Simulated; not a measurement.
# Ge8Li4Ca4, a composed functional: a self-consistent calculation at fixed positions

Program: an electronic-structure code (development build), plane waves with its own PAW datasets. The cell is a known structure type with other elements put in, at an estimated volume, with no exact symmetry. It was generated, and needn't be a real material.

## Input

Lengths are in Å, energies in eV and positions fractional. Keys for the starting density, mixing and convergence are left out.

```yaml
crystal:
  lattice:
    - [7.96242141, 0.15142803, 0.14846954]
    - [0.0737432, 3.98922653, 0.04456004]
    - [0.19814316, 0.12211533, 10.91179778]
  atoms:
    - { symbol: Ge, position: [0.645985, 0.308811, 0.676964] }
    - { symbol: Ge, position: [0.864422, 0.756188, 0.149147] }
    - { symbol: Ge, position: [0.129273, 0.217771, 0.845279] }
    - { symbol: Ge, position: [0.346046, 0.77347, 0.324275] }
    - { symbol: Li, position: [0.988435, 0.207197, 0.614991] }
    - { symbol: Li, position: [0.495607, 0.735034, 0.104229] }
    - { symbol: Li, position: [0.523432, 0.234671, 0.866125] }
    - { symbol: Li, position: [0.995814, 0.735315, 0.368039] }
    - { symbol: Ge, position: [0.239722, 0.273925, 0.432725] }
    - { symbol: Ge, position: [0.261422, 0.653561, 0.931223] }
    - { symbol: Ge, position: [0.74261, 0.231207, 0.052094] }
    - { symbol: Ge, position: [0.760632, 0.752227, 0.569129] }
    - { symbol: Ca, position: [0.097176, 0.266756, 0.136379] }
    - { symbol: Ca, position: [0.378859, 0.769724, 0.617044] }
    - { symbol: Ca, position: [0.642791, 0.206565, 0.343537] }
    - { symbol: Ca, position: [0.866768, 0.748059, 0.853851] }
kpoints:
  mp_grid: { grid: [3, 5, 2], shift: [0.0, 0.0, 0.5] }
magnetization:
  spin_polarized: false
scf:
  occupations: { method: fermi_dirac }
  lower_state_search: "off"
hamiltonian:
  pseudopotentials: { kind: paw }
  xc: { exchange: rpw86, correlation: lyp }
basis:
  ecutwfc: 420
```

## Result

- Free energy: -42789.2587 eV per cell, -2674.3287 eV per atom (its zero depends on the PAW datasets)
- Energy extrapolated to zero smearing: -42789.1710 eV per cell
- Valence electrons: 164
- k-points at the start of the run: 15
- Spin: not polarised

Electrons near each atom are the smooth valence density's integral over a sphere (radii in Å: Ge 1.40, Li 1.40, Ca 1.40). The spheres may overlap, only waves up to 11 Å⁻¹ are summed, and the values aren't ionic charges.

| Atom | Electrons |
|---|---|
| Ge 1 | 13.18 |
| Ge 2 | 13.20 |
| Ge 3 | 13.11 |
| Ge 4 | 13.09 |
| Li 5 | 2.64 |
| Li 6 | 2.61 |
| Li 7 | 2.84 |
| Li 8 | 2.68 |
| Ge 9 | 13.07 |
| Ge 10 | 13.08 |
| Ge 11 | 13.11 |
| Ge 12 | 13.09 |
| Ca 13 | 8.59 |
| Ca 14 | 8.49 |
| Ca 15 | 8.44 |
| Ca 16 | 8.53 |

Long-wave Fourier components of the smooth valence density, as its integral over the cell times exp(-iG·r), in electrons:

| h k l | d, Å | Re | Im |
|---|---|---|---|
| 0 0 1 | 10.904 | 3.83 | 0.81 |
| 1 0 0 | 7.954 | 3.73 | 2.91 |
| 1 0 1 | 6.540 | 18.0 | 1.43 |
| 1 0 -1 | 6.318 | 25.6 | 3.75 |
| 0 0 2 | 5.452 | 5.86 | 0.76 |
| 1 0 2 | 4.575 | 47.0 | -1.66 |
| 1 0 -2 | 4.423 | -42.8 | -1.50 |
| 0 1 0 | 3.986 | -4.10 | -0.62 |
| 2 0 0 | 3.977 | -44.1 | 0.68 |
| 2 0 1 | 3.781 | 17.7 | -1.56 |
| 0 1 1 | 3.770 | 3.25 | -8.89 |
| 0 1 -1 | 3.719 | -9.35 | 2.07 |
| 2 0 -1 | 3.694 | -11.5 | -0.92 |
| 0 0 3 | 3.635 | 2.26 | 2.84 |

This state isn't known to be the ground state.
